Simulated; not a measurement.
# Ca2Cu4O6, LDA +U: a self-consistent calculation at fixed positions

Program: an electronic-structure code (development build), plane waves with its own PAW datasets. The cell matches entry 2002243 of the Crystallography Open Database, at 0.960 times its volume per atom.

## Input

Lengths are in Å, energies in eV and positions fractional. Keys for the starting density, mixing and convergence are left out.

```yaml
crystal:
  lattice:
    - [9.7174038, 0.0, 0.0]
    - [0.0, 4.05467306, 0.0]
    - [0.0, 0.0, 3.42328844]
  atoms:
    - { symbol: Ca, position: [0.25, 0.25, 0.3433], spin: 0.0 }
    - { symbol: Ca, position: [0.75, 0.75, 0.6567], spin: 0.0 }
    - { symbol: Cu, position: [0.084, 0.75, 0.8466], spin: 1.0 }
    - { symbol: Cu, position: [0.416, 0.75, 0.8466], spin: 1.0 }
    - { symbol: Cu, position: [0.584, 0.25, 0.1534], spin: 1.0 }
    - { symbol: Cu, position: [0.916, 0.25, 0.1534], spin: 1.0 }
    - { symbol: O, position: [0.079, 0.25, 0.871], spin: 0.0 }
    - { symbol: O, position: [0.421, 0.25, 0.871], spin: 0.0 }
    - { symbol: O, position: [0.579, 0.75, 0.129], spin: 0.0 }
    - { symbol: O, position: [0.921, 0.75, 0.129], spin: 0.0 }
    - { symbol: O, position: [0.25, 0.75, 0.585], spin: 0.0 }
    - { symbol: O, position: [0.75, 0.25, 0.415], spin: 0.0 }
kpoints:
  mp_grid: { grid: [2, 5, 5], shift: [0.5, 0.5, 0.0] }
magnetization:
  spin_polarized: true
scf:
  occupations: { method: gaussian, width: 0.1179 }
  lower_state_search: "off"
hamiltonian:
  pseudopotentials: { kind: paw }
  xc: lda
  hubbard:
    projectors: all-electron-ortho-atomic
    sites:
      - { species: Cu, l: d, u_eff: 1.82 }
      - { species: O, l: p, u_eff: 4.0 }
basis:
  ecutwfc: 420
```

## Result

- Free energy: -33092.0165 eV per cell, -2757.6680 eV per atom (its zero depends on the PAW datasets)
- Energy extrapolated to zero smearing: -33092.0102 eV per cell
- Valence electrons: 132
- k-points at the start of the run: 9
- Spin: collinear
- Total spin moment of the cell: about 0.8 μB

Electrons near each atom are the smooth valence density's integral over a sphere (radii in Å: Ca 1.40, Cu 1.40, O 0.95). The spheres may overlap, only waves up to 11 Å⁻¹ are summed, and the values aren't ionic charges. The spin moments are the program's own, from other spheres that don't overlap.

| Atom | Electrons | Spin moment, μB |
|---|---|---|
| Ca 1 | 8.83 | 0.00 |
| Ca 2 | 8.83 | 0.00 |
| Cu 3 | 19.24 | 0.13 |
| Cu 4 | 19.24 | 0.13 |
| Cu 5 | 19.24 | 0.13 |
| Cu 6 | 19.24 | 0.13 |
| O 7 | 5.70 | 0.05 |
| O 8 | 5.70 | 0.05 |
| O 9 | 5.70 | 0.05 |
| O 10 | 5.70 | 0.05 |
| O 11 | 5.77 | 0.02 |
| O 12 | 5.77 | 0.02 |

Long-wave Fourier components of the smooth valence density, as its integral over the cell times exp(-iG·r), in electrons:

| h k l | d, Å | Re | Im |
|---|---|---|---|
| 2 0 0 | 4.859 | 18.8 | 0.00 |
| 1 1 0 | 3.742 | 18.9 | 0.00 |
| 1 -1 0 | 3.742 | -18.9 | 0.00 |
| 0 0 1 | 3.423 | 32.7 | 0.00 |
| 1 0 1 | 3.229 | 25.9 | 0.00 |
| 1 0 -1 | 3.229 | -25.9 | 0.00 |
| 2 0 1 | 2.798 | 35.4 | 0.00 |
| 2 0 -1 | 2.798 | 35.4 | 0.00 |
| 0 1 1 | 2.616 | -45.1 | 0.00 |
| 0 1 -1 | 2.616 | 45.1 | 0.00 |
| 3 1 0 | 2.531 | 39.1 | 0.00 |
| 3 -1 0 | 2.531 | -39.1 | 0.00 |
| 1 1 1 | 2.526 | 8.57 | 0.00 |
| 1 1 -1 | 2.526 | 8.57 | 0.00 |

This state isn't known to be the ground state.
